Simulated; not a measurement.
# Cd2Cr4S8, a composed functional: a self-consistent calculation at fixed positions

Program: an electronic-structure code (development build), plane waves with its own PAW datasets. The cell is a known structure type with other elements put in, at an estimated volume. It was generated, and needn't be a real material.

## Input

Lengths are in Å, energies in eV and positions fractional. Keys for the starting density, mixing and convergence are left out.

```yaml
crystal:
  lattice:
    - [0.0, 5.199098, 5.199098]
    - [5.199098, 0.0, 5.199098]
    - [5.199098, 5.199098, 0.0]
  atoms:
    - { symbol: Cd, position: [0.125, 0.125, 0.125] }
    - { symbol: Cd, position: [0.875, 0.875, 0.875] }
    - { symbol: Cr, position: [0.5, 0.5, 0.5] }
    - { symbol: Cr, position: [0.0, 0.5, 0.5] }
    - { symbol: Cr, position: [0.5, 0.5, 0.0] }
    - { symbol: Cr, position: [0.5, 0.0, 0.5] }
    - { symbol: S, position: [0.2642, 0.2642, 0.2642] }
    - { symbol: S, position: [0.2926, 0.7358, 0.7358] }
    - { symbol: S, position: [0.2642, 0.2642, 0.7074] }
    - { symbol: S, position: [0.7358, 0.2926, 0.7358] }
    - { symbol: S, position: [0.7074, 0.2642, 0.2642] }
    - { symbol: S, position: [0.7358, 0.7358, 0.7358] }
    - { symbol: S, position: [0.2642, 0.7074, 0.2642] }
    - { symbol: S, position: [0.7358, 0.7358, 0.2926] }
kpoints:
  mp_grid: { grid: [3, 3, 3], shift: [0.0, 0.0, 0.0] }
magnetization:
  spin_polarized: false
scf:
  occupations: { method: fermi_dirac, width: 0.1064 }
  lower_state_search: "off"
hamiltonian:
  pseudopotentials: { kind: paw }
  xc:
    exchange: { pbe: { weight: 1.0, kappa: 1.222, mu: 0.2508 } }
    correlation: lda
basis:
  ecutwfc: 420
```

## Result

- Free energy: -37778.0867 eV per cell, -2698.4348 eV per atom (its zero depends on the PAW datasets)
- Energy extrapolated to zero smearing: -37777.5359 eV per cell
- Valence electrons: 144
- k-points at the start of the run: 4
- Spin: not polarised

Electrons near each atom are the smooth valence density's integral over a sphere (radii in Å: Cd 1.40, Cr 1.40, S 1.32). The spheres may overlap, only waves up to 11 Å⁻¹ are summed, and the values aren't ionic charges.

| Atom | Electrons |
|---|---|
| Cd 1 | 18.80 |
| Cd 2 | 18.80 |
| Cr 3 | 13.24 |
| Cr 4 | 13.24 |
| Cr 5 | 13.24 |
| Cr 6 | 13.24 |
| S 7 | 5.44 |
| S 8 | 5.44 |
| S 9 | 5.44 |
| S 10 | 5.44 |
| S 11 | 5.44 |
| S 12 | 5.44 |
| S 13 | 5.44 |
| S 14 | 5.44 |

Long-wave Fourier components of the smooth valence density, as its integral over the cell times exp(-iG·r), in electrons:

| h k l | d, Å | Re | Im |
|---|---|---|---|
| 0 0 1 | 6.003 | -4.91 | 0.00 |
| 0 1 0 | 6.003 | -4.91 | 0.00 |
| 1 0 0 | 6.003 | -4.91 | 0.00 |
| 1 1 1 | 6.003 | 4.91 | 0.00 |
| 1 2 1 | 3.676 | -31.0 | 0.00 |
| 2 1 1 | 3.676 | -31.0 | 0.00 |
| 0 1 -1 | 3.676 | 31.0 | 0.00 |
| 1 0 -1 | 3.676 | 31.0 | 0.00 |
| 1 1 2 | 3.676 | -31.0 | 0.00 |
| 1 -1 0 | 3.676 | 31.0 | 0.00 |
| 0 1 2 | 3.135 | -37.8 | 0.00 |
| 0 2 1 | 3.135 | -37.8 | 0.00 |
| 1 0 2 | 3.135 | -37.8 | 0.00 |
| 1 1 -1 | 3.135 | 37.8 | 0.00 |

This state isn't known to be the ground state.
